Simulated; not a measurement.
# GdGeS4Li2, PBE +U: a self-consistent calculation at fixed positions

Program: an electronic-structure code (development build), plane waves with its own PAW datasets. The cell is a known structure type with other elements put in, at an estimated volume. It was generated, and needn't be a real material.

## Input

Lengths are in Å, energies in eV and positions fractional. Keys for the starting density, mixing and convergence are left out.

```yaml
crystal:
  lattice:
    - [-3.28180926, 3.28180926, 3.85912332]
    - [3.28180926, -3.28180926, 3.85912332]
    - [3.28180926, 3.28180926, -3.85912332]
  atoms:
    - { symbol: Gd, position: [0.0, 0.0, 0.0] }
    - { symbol: Ge, position: [0.5, 0.5, 0.0] }
    - { symbol: S, position: [0.46722, 0.46722, 0.60724] }
    - { symbol: S, position: [0.53278, 0.14002, 0.0] }
    - { symbol: S, position: [0.85998, 0.85998, 0.39276] }
    - { symbol: S, position: [0.14002, 0.53278, 0.0] }
    - { symbol: Li, position: [0.75, 0.25, 0.5] }
    - { symbol: Li, position: [0.25, 0.75, 0.5] }
kpoints:
  mp_grid: { grid: [4, 4, 4], shift: [0.0, 0.0, 0.0] }
magnetization:
  spin_polarized: true
scf:
  occupations: { method: fermi_dirac }
hamiltonian:
  pseudopotentials: { kind: paw }
  xc: pbe
  hubbard:
    projectors: all-electron-ortho-atomic
    sites: [{ species: Gd, l: f, u_eff: 6.59 }]
basis:
  ecutwfc: 420
```

## Result

- Free energy: -17653.1704 eV per cell, -2206.6463 eV per atom (its zero depends on the PAW datasets)
- Energy extrapolated to zero smearing: -17653.1145 eV per cell
- Valence electrons: 62
- k-points at the start of the run: 13
- Spin: collinear
- Total spin moment of the cell: about 7.8 μB

Electrons near each atom are the smooth valence density's integral over a sphere (radii in Å: Gd 1.40, Ge 1.40, S 1.32, Li 1.40). The spheres may overlap, only waves up to 11 Å⁻¹ are summed, and the values aren't ionic charges. The spin moments are the program's own, from other spheres that don't overlap.

| Atom | Electrons | Spin moment, μB |
|---|---|---|
| Gd 1 | 15.50 | 7.30 |
| Ge 2 | 13.45 | 0.03 |
| S 3 | 5.39 | 0.00 |
| S 4 | 5.39 | 0.00 |
| S 5 | 5.39 | 0.00 |
| S 6 | 5.39 | 0.00 |
| Li 7 | 2.83 | 0.01 |
| Li 8 | 2.83 | 0.01 |

Eigenvalues of the Hubbard occupation matrices (spin up; spin down):

- Gd 1 4f: 1.00 1.00 1.00 1.00 1.00 1.00 1.00; 0.00 0.00 0.00 0.00 0.00 0.00 0.01

Long-wave Fourier components of the smooth valence density, as its integral over the cell times exp(-iG·r), in electrons:

| h k l | d, Å | Re | Im |
|---|---|---|---|
| 0 1 0 | 5.000 | -0.82 | 0.00 |
| 0 1 -1 | 5.000 | -0.82 | 0.00 |
| 1 0 0 | 5.000 | -0.82 | 0.00 |
| 1 0 -1 | 5.000 | -0.82 | 0.00 |
| 0 0 1 | 4.641 | 22.5 | 0.00 |
| 1 -1 0 | 4.641 | 22.5 | 0.00 |
| 1 1 -1 | 3.859 | 12.0 | 0.00 |
| 1 -1 1 | 3.282 | 15.4 | 0.00 |
| 1 -1 -1 | 3.282 | 15.4 | 0.00 |
| 0 2 -1 | 2.967 | 23.0 | -8.27 |
| 1 1 0 | 2.967 | 23.0 | 8.27 |
| 1 1 -2 | 2.967 | 23.0 | 8.27 |
| 2 0 -1 | 2.967 | 23.0 | -8.27 |
| 0 1 1 | 2.744 | 1.66 | -4.60 |

This state isn't known to be the ground state.
